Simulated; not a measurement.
# Cd2W4O8, a composed functional: a self-consistent calculation at fixed positions

Program: an electronic-structure code (development build), plane waves with its own PAW datasets. The cell is a known structure type with other elements put in, then strained and with its atoms displaced. It was generated, and needn't be a real material.

## Input

Lengths are in Å, energies in eV and positions fractional. Keys for the starting density, mixing and convergence are left out.

```yaml
crystal:
  lattice:
    - [0.040135, 4.48791, 4.171097]
    - [4.393224, 0.08383, 4.127402]
    - [4.447998, 4.498989, 0.029056]
  atoms:
    - { symbol: Cd, position: [0.031207, 0.977407, 0.969307] }
    - { symbol: Cd, position: [0.235469, 0.281731, 0.214507] }
    - { symbol: W, position: [0.61794, 0.6415, 0.629499] }
    - { symbol: W, position: [0.142063, 0.637077, 0.603857] }
    - { symbol: W, position: [0.630853, 0.616466, 0.089656] }
    - { symbol: W, position: [0.631797, 0.127153, 0.620483] }
    - { symbol: O, position: [0.369687, 0.349025, 0.377307] }
    - { symbol: O, position: [0.428123, 0.873852, 0.834464] }
    - { symbol: O, position: [0.380136, 0.362767, 0.845246] }
    - { symbol: O, position: [0.839367, 0.439026, 0.869211] }
    - { symbol: O, position: [0.826038, 0.402864, 0.389196] }
    - { symbol: O, position: [0.859352, 0.841063, 0.8942] }
    - { symbol: O, position: [0.420594, 0.818284, 0.370036] }
    - { symbol: O, position: [0.87194, 0.81788, 0.414097] }
kpoints:
  mp_grid: { grid: [4, 4, 4], shift: [0.0, 0.5, 0.5] }
magnetization:
  spin_polarized: false
scf:
  occupations: { method: fermi_dirac }
  lower_state_search: "off"
hamiltonian:
  pseudopotentials: { kind: paw }
  xc: { exchange: pbe, correlation: pbe }
basis:
  ecutwfc: 420
```

## Result

- Free energy: -62576.0074 eV per cell, -4469.7148 eV per atom (its zero depends on the PAW datasets)
- Energy extrapolated to zero smearing: -62575.8670 eV per cell
- Valence electrons: 144
- k-points at the start of the run: 32
- Spin: not polarised

Electrons near each atom are the smooth valence density's integral over a sphere (radii in Å: Cd 1.40, W 1.40, O 0.95). The spheres may overlap, only waves up to 11 Å⁻¹ are summed, and the values aren't ionic charges.

| Atom | Electrons |
|---|---|
| Cd 1 | 19.17 |
| Cd 2 | 19.55 |
| W 3 | 13.45 |
| W 4 | 12.85 |
| W 5 | 13.51 |
| W 6 | 13.03 |
| O 7 | 5.75 |
| O 8 | 6.01 |
| O 9 | 5.87 |
| O 10 | 5.99 |
| O 11 | 5.84 |
| O 12 | 5.87 |
| O 13 | 5.84 |
| O 14 | 5.89 |

Long-wave Fourier components of the smooth valence density, as its integral over the cell times exp(-iG·r), in electrons:

| h k l | d, Å | Re | Im |
|---|---|---|---|
| 1 1 1 | 5.047 | -0.04 | 0.51 |
| 0 0 1 | 5.002 | 3.00 | 5.10 |
| 1 0 0 | 4.991 | -2.29 | -0.74 |
| 0 1 0 | 4.922 | -5.65 | 6.28 |
| 1 0 1 | 4.450 | -0.98 | -5.24 |
| 0 1 1 | 4.400 | -3.73 | 5.20 |
| 1 1 0 | 4.134 | -4.22 | 0.43 |
| 1 1 2 | 3.163 | 27.5 | 5.53 |
| 1 -1 0 | 3.096 | 28.1 | -3.31 |
| 2 1 1 | 3.055 | 27.5 | 3.58 |
| 1 0 -1 | 3.018 | 27.3 | -2.05 |
| 1 2 1 | 3.007 | 27.0 | 5.13 |
| 0 1 -1 | 3.003 | 26.6 | -7.51 |
| 2 1 2 | 2.690 | 24.2 | -13.5 |

This state isn't known to be the ground state.
